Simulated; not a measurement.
# Ni2Ce2, PBE: a self-consistent calculation at fixed positions

Program: an electronic-structure code (development build), plane waves with its own PAW datasets. The cell is a known structure type with other elements put in, at an estimated volume. It was generated, and needn't be a real material.

## Input

Lengths are in Å, energies in eV and positions fractional. Keys for the starting density, mixing and convergence are left out.

```yaml
crystal:
  lattice:
    - [3.53244745, 3.53244745, 0.0]
    - [0.0, 3.53244745, 3.53244745]
    - [3.53244745, 0.0, 3.53244745]
  atoms:
    - { symbol: Ni, position: [0.0, 0.0, 0.0], spin: 2.0 }
    - { symbol: Ni, position: [0.5, 0.5, 0.5], spin: 2.0 }
    - { symbol: Ce, position: [0.25, 0.25, 0.25], spin: 1.0 }
    - { symbol: Ce, position: [0.75, 0.75, 0.75], spin: 1.0 }
kpoints:
  mp_grid: { grid: [5, 5, 5], shift: [0.0, 0.0, 0.0] }
magnetization:
  spin_polarized: true
scf:
  occupations: { method: fermi_dirac }
hamiltonian:
  pseudopotentials: { kind: paw }
  xc: pbe
basis:
  ecutwfc: 420
```

## Result

- Free energy: -24831.5340 eV per cell, -6207.8835 eV per atom (its zero depends on the PAW datasets)
- Energy extrapolated to zero smearing: -24831.3340 eV per cell
- Valence electrons: 60
- k-points at the start of the run: 10
- Spin: collinear
- Total spin moment of the cell: about -1.2 μB

Electrons near each atom are the smooth valence density's integral over a sphere (radii in Å: Ni 1.38, Ce 1.40). The spheres may overlap, only waves up to 11 Å⁻¹ are summed, and the values aren't ionic charges. The spin moments are the program's own, from other spheres that don't overlap.

| Atom | Electrons | Spin moment, μB |
|---|---|---|
| Ni 1 | 17.47 | 0.04 |
| Ni 2 | 17.47 | 0.04 |
| Ce 3 | 9.42 | -0.55 |
| Ce 4 | 9.42 | -0.55 |

Long-wave Fourier components of the smooth valence density, as the integral over the cell of the density times exp(-iG·r), in electrons:

| h k l | d, Å | Re | Im |
|---|---|---|---|
| 0 1 1 | 3.532 | 17.7 | 0.00 |
| 1 0 1 | 3.532 | 17.7 | 0.00 |
| 1 1 0 | 3.532 | 17.7 | 0.00 |
| 0 1 -1 | 2.498 | 30.8 | 0.00 |
| 1 0 -1 | 2.498 | 30.8 | 0.00 |
| 1 1 2 | 2.498 | 30.8 | 0.00 |
| 1 -1 0 | 2.498 | 30.8 | 0.00 |
| 1 2 1 | 2.498 | 30.8 | 0.00 |
| 2 1 1 | 2.498 | 30.8 | 0.00 |
| 0 0 2 | 2.039 | 17.7 | 0.00 |
| 0 2 0 | 2.039 | 17.7 | 0.00 |
| 2 0 0 | 2.039 | 17.7 | 0.00 |
| 2 2 2 | 2.039 | 17.7 | 0.00 |
| 0 2 2 | 1.766 | 20.1 | 0.00 |

This state isn't known to be the ground state. An open f shell has many self-consistent states, and a run often ends in a higher one.
